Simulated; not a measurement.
# I2NC5H3, r2SCAN: a self-consistent calculation at fixed positions

Program: an electronic-structure code (development build), plane waves with its own PAW datasets. The cell is disordered. It was generated, and needn't be a real material.

## Input

Lengths are in Å, energies in eV and positions fractional. Keys for the starting density, mixing and convergence are left out.

```yaml
crystal:
  lattice:
    - [5.175439, -0.046694, -0.719943]
    - [-0.595947, 6.617216, 0.129552]
    - [-1.253477, -0.33682, 5.517634]
  atoms:
    - { symbol: I, position: [0.447198, 0.883924, 0.687181] }
    - { symbol: I, position: [0.804442, 0.62982, 0.31539] }
    - { symbol: "N", position: [0.908135, 0.040084, 0.544227] }
    - { symbol: C, position: [0.192016, 0.353938, 0.612024] }
    - { symbol: C, position: [0.059549, 0.753042, 0.941958] }
    - { symbol: C, position: [0.236007, 0.428097, 0.201318] }
    - { symbol: C, position: [0.465711, 0.019294, 0.197176] }
    - { symbol: H, position: [0.063122, 0.139703, 0.252551] }
    - { symbol: H, position: [0.867125, 0.251049, 0.982439] }
    - { symbol: C, position: [0.679873, 0.480974, 0.758805] }
    - { symbol: H, position: [0.355944, 0.565259, 0.919761] }
kpoints:
  mp_grid: { grid: [4, 3, 4], shift: [0.0, 0.5, 0.0] }
magnetization:
  spin_polarized: false
scf:
  occupations: { method: methfessel_paxton, width: 0.099 }
  lower_state_search: "off"
hamiltonian:
  pseudopotentials: { kind: paw }
  xc: r2scan
basis:
  ecutwfc: 500
```

## Result

- Free energy: -16706.8519 eV per cell, -1518.8047 eV per atom (its zero depends on the PAW datasets)
- Energy extrapolated to zero smearing: -16706.8512 eV per cell
- Valence electrons: 62
- k-points at the start of the run: 26
- Spin: not polarised

Electrons near each atom are the smooth valence density's integral over a sphere (radii in Å: I 1.40, N 1.02, C 1.06, H 0.66). The spheres may overlap, only waves up to 11 Å⁻¹ are summed, and the values aren't ionic charges.

| Atom | Electrons |
|---|---|
| I 1 | 14.84 |
| I 2 | 14.84 |
| N 3 | 4.16 |
| C 4 | 2.88 |
| C 5 | 2.90 |
| C 6 | 2.90 |
| C 7 | 2.85 |
| H 8 | 0.40 |
| H 9 | 0.44 |
| C 10 | 2.90 |
| H 11 | 0.44 |

Long-wave Fourier components of the smooth valence density, as its integral over the cell times exp(-iG·r), in electrons:

| h k l | d, Å | Re | Im |
|---|---|---|---|
| 0 1 0 | 6.600 | -0.07 | 16.7 |
| 0 0 1 | 5.295 | -10.8 | 1.32 |
| 1 0 0 | 4.857 | -3.92 | 5.31 |
| 1 0 -1 | 4.457 | -9.90 | 7.07 |
| 0 1 -1 | 4.256 | -2.73 | -15.3 |
| 1 -1 0 | 4.146 | -3.12 | -3.01 |
| 0 1 1 | 4.014 | -3.49 | 9.94 |
| 1 -1 -1 | 3.792 | 8.14 | 9.16 |
| 1 1 0 | 3.713 | -15.5 | -11.6 |
| 1 1 -1 | 3.603 | -1.13 | -2.81 |
| 0 2 0 | 3.300 | 6.26 | 1.41 |
| 1 0 1 | 3.075 | 8.90 | -14.0 |
| 1 -1 1 | 2.909 | -12.0 | -12.3 |
| 1 -2 0 | 2.888 | -19.7 | 13.9 |

This state isn't known to be the ground state.
